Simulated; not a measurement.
# NdB6, PBE +U: a self-consistent calculation at fixed positions

Program: an electronic-structure code (development build), plane waves with its own PAW datasets. The cell matches entry 2311004 of the Crystallography Open Database, at 0.984 times its volume per atom.

## Input

Lengths are in Å, energies in eV and positions fractional. Keys for the starting density, mixing and convergence are left out.

```yaml
crystal:
  lattice:
    - [4.10581216, 0.0, 0.0]
    - [0.0, 4.10581216, 0.0]
    - [0.0, 0.0, 4.10581216]
  atoms:
    - { symbol: Nd, position: [0.0, 0.0, 0.0], spin: 3.0 }
    - { symbol: B, position: [0.207, 0.5, 0.5] }
    - { symbol: B, position: [0.5, 0.207, 0.5] }
    - { symbol: B, position: [0.793, 0.5, 0.5] }
    - { symbol: B, position: [0.5, 0.793, 0.5] }
    - { symbol: B, position: [0.5, 0.5, 0.207] }
    - { symbol: B, position: [0.5, 0.5, 0.793] }
kpoints:
  mp_grid: { grid: [5, 5, 5], shift: [0.0, 0.0, 0.0] }
magnetization:
  spin_polarized: true
scf:
  occupations: { method: methfessel_paxton, width: 0.0442 }
hamiltonian:
  pseudopotentials: { kind: paw }
  xc: pbe
  hubbard:
    projectors: all-electron-ortho-atomic
    sites: [{ species: Nd, l: f, u_eff: 2.93 }]
basis:
  ecutwfc: 420
```

## Result

- Free energy: -8269.2946 eV per cell, -1181.3278 eV per atom (its zero depends on the PAW datasets)
- Energy extrapolated to zero smearing: -8269.2945 eV per cell
- Valence electrons: 32
- k-points at the start of the run: 63 (the crystal's symmetry wasn't imposed)
- Spin: collinear
- Total spin moment of the cell: about 3.4 μB

Electrons near each atom are the smooth valence density's integral over a sphere (radii in Å: Nd 1.40, B 1.15). The spheres may overlap, only waves up to 11 Å⁻¹ are summed, and the values aren't ionic charges. The spin moments are the program's own, from other spheres that don't overlap.

| Atom | Electrons | Spin moment, μB |
|---|---|---|
| Nd 1 | 11.52 | 3.33 |
| B 2 | 3.74 | 0.00 |
| B 3 | 3.74 | 0.00 |
| B 4 | 3.74 | 0.00 |
| B 5 | 3.74 | 0.00 |
| B 6 | 3.74 | 0.00 |
| B 7 | 3.74 | 0.00 |

Eigenvalues of the Hubbard occupation matrices (spin up; spin down):

- Nd 1 4f: 0.01 0.01 0.02 0.40 0.99 0.99 0.99; 0.00 0.00 0.00 0.01 0.01 0.01 0.01

Long-wave Fourier components of the smooth valence density, as its integral over the cell times exp(-iG·r), in electrons:

| h k l | d, Å | Re | Im |
|---|---|---|---|
| 0 0 1 | 4.106 | 1.92 | 0.00 |
| 0 1 0 | 4.106 | 1.92 | 0.00 |
| 1 0 0 | 4.106 | 1.92 | 0.00 |
| 0 1 1 | 2.903 | 7.58 | 0.00 |
| 0 1 -1 | 2.903 | 7.58 | 0.00 |
| 1 0 1 | 2.903 | 7.58 | 0.00 |
| 1 0 -1 | 2.903 | 7.58 | 0.00 |
| 1 1 0 | 2.903 | 7.58 | 0.00 |
| 1 -1 0 | 2.903 | 7.58 | 0.00 |
| 1 1 1 | 2.370 | 6.18 | 0.00 |
| 1 1 -1 | 2.370 | 6.18 | 0.00 |
| 1 -1 1 | 2.370 | 6.18 | 0.00 |
| 1 -1 -1 | 2.370 | 6.18 | 0.00 |
| 0 0 2 | 2.053 | 4.84 | 0.00 |

This state isn't known to be the ground state. An open f shell has many self-consistent states, and a run often ends in a higher one.
